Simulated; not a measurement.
# Pt3GaPr, PBE: a self-consistent calculation at fixed positions

Program: an electronic-structure code (development build), plane waves with its own PAW datasets. The cell is a known structure type with other elements put in, then strained and with its atoms displaced. It was generated, and needn't be a real material.

## Input

Lengths are in Å, energies in eV and positions fractional. Keys for the starting density, mixing and convergence are left out.

```yaml
crystal:
  lattice:
    - [4.122347, -0.051119, 0.131417]
    - [-0.051119, 4.318906, 0.047686]
    - [0.166483, 0.06041, 5.275631]
  atoms:
    - { symbol: Pt, position: [0.039194, 0.540146, 0.502839] }
    - { symbol: Pt, position: [0.50597, 0.980047, 0.485608] }
    - { symbol: Ga, position: [0.474843, 0.508308, 0.686998] }
    - { symbol: Pr, position: [0.97519, 0.011339, 0.984337] }
    - { symbol: Pt, position: [0.484184, 0.527962, 0.104071] }
kpoints:
  mp_grid: { grid: [5, 4, 4], shift: [0.5, 0.0, 0.0] }
magnetization:
  spin_polarized: true
scf:
  occupations: { method: fermi_dirac }
hamiltonian:
  pseudopotentials: { kind: paw }
  xc: pbe
basis:
  ecutwfc: 420
```

## Result

- Free energy: -48289.0109 eV per cell, -9657.8022 eV per atom (its zero depends on the PAW datasets)
- Energy extrapolated to zero smearing: -48288.9108 eV per cell
- Valence electrons: 80
- k-points at the start of the run: 42
- Spin: collinear
- Total spin moment of the cell: about 2.1 μB

Electrons near each atom are the smooth valence density's integral over a sphere (radii in Å: Pt 1.40, Ga 1.40, Pr 1.40). The spheres may overlap, only waves up to 11 Å⁻¹ are summed, and the values aren't ionic charges. The spin moments are the program's own, from other spheres that don't overlap.

| Atom | Electrons | Spin moment, μB |
|---|---|---|
| Pt 1 | 17.29 | -0.02 |
| Pt 2 | 17.10 | -0.01 |
| Ga 3 | 13.58 | 0.00 |
| Pr 4 | 10.39 | 2.04 |
| Pt 5 | 17.20 | -0.03 |

Long-wave Fourier components of the smooth valence density, as its integral over the cell times exp(-iG·r), in electrons:

| h k l | d, Å | Re | Im |
|---|---|---|---|
| 0 0 1 | 5.267 | -13.1 | 1.14 |
| 0 1 0 | 4.317 | -15.8 | 7.66 |
| 1 0 0 | 4.115 | -16.4 | -4.58 |
| 0 1 1 | 3.378 | 1.39 | -5.89 |
| 1 0 1 | 3.348 | 1.47 | 3.47 |
| 0 1 -1 | 3.301 | -0.48 | -0.95 |
| 1 0 -1 | 3.147 | -0.03 | 2.85 |
| 1 -1 0 | 3.017 | 3.24 | 7.91 |
| 1 1 0 | 2.942 | 5.02 | 4.77 |
| 1 -1 1 | 2.653 | 27.5 | 4.04 |
| 1 1 1 | 2.639 | 25.2 | -1.12 |
| 0 0 2 | 2.633 | 20.0 | -13.0 |
| 1 -1 -1 | 2.584 | 26.7 | -2.34 |
| 1 1 -1 | 2.503 | 26.1 | -7.16 |

This state isn't known to be the ground state. An open f shell has many self-consistent states, and a run often ends in a higher one.
